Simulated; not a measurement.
# SnOYb3, r2SCAN: a self-consistent calculation at fixed positions

Program: an electronic-structure code (development build), plane waves with its own PAW datasets. The cell is strained, with displaced atoms. It was generated, and needn't be a real material.

## Input

Lengths are in Å, energies in eV and positions fractional. Keys for the starting density, mixing and convergence are left out.

```yaml
crystal:
  lattice:
    - [4.755204, 0.035833, -0.028302]
    - [0.035833, 4.901062, -0.149912]
    - [-0.028302, -0.149912, 4.937535]
  atoms:
    - { symbol: Sn, position: [0.005423, 0.998966, 0.991647] }
    - { symbol: O, position: [0.501007, 0.490896, 0.521682] }
    - { symbol: Yb, position: [0.001815, 0.505462, 0.481973] }
    - { symbol: Yb, position: [0.501876, 0.008728, 0.518956] }
    - { symbol: Yb, position: [0.506779, 0.503478, 0.009574] }
kpoints:
  mp_grid: { grid: [4, 4, 4], shift: [0.0, 0.5, 0.0] }
magnetization:
  spin_polarized: false
scf:
  occupations: { method: fermi_dirac, width: 0.0993 }
  lower_state_search: standard
hamiltonian:
  pseudopotentials: { kind: paw }
  xc: r2scan
basis:
  ecutwfc: 500
```

## Result

- Free energy: -48030.8119 eV per cell, -9606.1624 eV per atom (its zero depends on the PAW datasets)
- Energy extrapolated to zero smearing: -48030.7403 eV per cell
- Valence electrons: 92
- k-points at the start of the run: 32
- Spin: not polarised

Electrons near each atom are the smooth valence density's integral over a sphere (radii in Å: Sn 1.40, O 0.95, Yb 1.40). The spheres may overlap, only waves up to 11 Å⁻¹ are summed, and the values aren't ionic charges.

| Atom | Electrons |
|---|---|
| Sn 1 | 12.32 |
| O 2 | 5.69 |
| Yb 3 | 22.11 |
| Yb 4 | 22.09 |
| Yb 5 | 22.08 |

Long-wave Fourier components of the smooth valence density, as its integral over the cell times exp(-iG·r), in electrons:

| h k l | d, Å | Re | Im |
|---|---|---|---|
| 0 0 1 | 4.930 | -14.2 | 0.23 |
| 0 1 0 | 4.894 | -14.4 | -0.21 |
| 1 0 0 | 4.755 | -14.3 | 0.52 |
| 0 1 -1 | 3.584 | -3.90 | -3.99 |
| 1 0 -1 | 3.442 | -3.75 | 3.64 |
| 1 1 0 | 3.435 | -3.70 | 0.85 |
| 1 0 1 | 3.404 | -3.74 | -2.81 |
| 1 -1 0 | 3.386 | -3.72 | -2.21 |
| 0 1 1 | 3.372 | -3.50 | 6.01 |
| 1 1 -1 | 2.888 | 51.6 | -3.24 |
| 1 -1 1 | 2.837 | 51.0 | 0.64 |
| 1 1 1 | 2.754 | 49.6 | -3.22 |
| 1 -1 -1 | 2.748 | 49.7 | 0.72 |
| 0 0 2 | 2.465 | 53.0 | -2.27 |

This state isn't known to be the ground state.
